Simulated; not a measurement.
# Ni4Mo2, HSE06: a self-consistent calculation at fixed positions

Program: an electronic-structure code (development build), plane waves with its own PAW datasets. The cell is a known structure type with other elements put in, then strained and with its atoms displaced. It was generated, and needn't be a real material.

## Input

Lengths are in Å, energies in eV and positions fractional. Keys for the starting density, mixing and convergence are left out.

```yaml
crystal:
  lattice:
    - [-0.003073, 3.327928, 3.379478]
    - [3.333965, -0.032949, 3.409353]
    - [3.301156, 3.324995, -0.00014]
  atoms:
    - { symbol: Ni, position: [0.665472, 0.538247, 0.618735] }
    - { symbol: Ni, position: [0.078957, 0.645389, 0.66508] }
    - { symbol: Ni, position: [0.567589, 0.658395, 0.141236] }
    - { symbol: Ni, position: [0.674858, 0.125473, 0.597281] }
    - { symbol: Mo, position: [0.056901, 0.904631, 0.036289] }
    - { symbol: Mo, position: [0.232248, 0.214858, 0.195228] }
kpoints:
  mp_grid: { grid: [3, 3, 3], shift: [0, 0, 0] }
magnetization:
  spin_polarized: false
scf:
  occupations: { method: gaussian, width: 0.1352 }
hamiltonian:
  pseudopotentials: { kind: paw }
  xc: hse06
basis:
  ecutwfc: 420
```

## Result

The hybrid ran on the mesh above. Its free energy and density were then corrected to a 5×5×5 mesh, by adding the change that a PBE run showed between the two meshes.

- Free energy: -33262.7929 eV per cell, -5543.7988 eV per atom (its zero depends on the PAW datasets)
- Valence electrons: 100
- k-points at the start of the run: 14
- Spin: not polarised

Electrons near each atom are the smooth valence density's integral over a sphere (radii in Å: Ni 1.38, Mo 1.40). The spheres may overlap, only waves up to 11 Å⁻¹ are summed, and the values aren't ionic charges.

| Atom | Electrons |
|---|---|
| Ni 1 | 18.38 |
| Ni 2 | 18.36 |
| Ni 3 | 18.39 |
| Ni 4 | 18.55 |
| Mo 5 | 12.74 |
| Mo 6 | 12.80 |

Long-wave Fourier components of the smooth valence density, as the integral over the cell of the density times exp(-iG·r), in electrons:

| h k l | d, Å | Re | Im |
|---|---|---|---|
| 0 1 0 | 3.907 | -11.5 | 13.6 |
| 1 0 0 | 3.861 | -4.95 | 12.6 |
| 1 1 1 | 3.856 | -23.7 | -8.83 |
| 0 0 1 | 3.856 | -9.07 | 9.05 |
| 1 1 0 | 3.394 | 8.72 | -0.92 |
| 1 0 1 | 3.343 | -9.84 | -8.57 |
| 0 1 1 | 3.319 | 5.30 | 0.99 |
| 0 1 -1 | 2.392 | 8.31 | 14.3 |
| 1 2 1 | 2.384 | 12.0 | -4.34 |
| 2 1 1 | 2.371 | 7.32 | -1.65 |
| 1 -1 0 | 2.368 | 4.99 | -8.53 |
| 1 0 -1 | 2.363 | 12.2 | -22.6 |
| 1 1 2 | 2.343 | 8.39 | -3.74 |
| 1 2 0 | 2.052 | 10.3 | 21.9 |

This state isn't known to be the ground state. Spin polarisation was switched off, and a magnetic state may lie much lower.
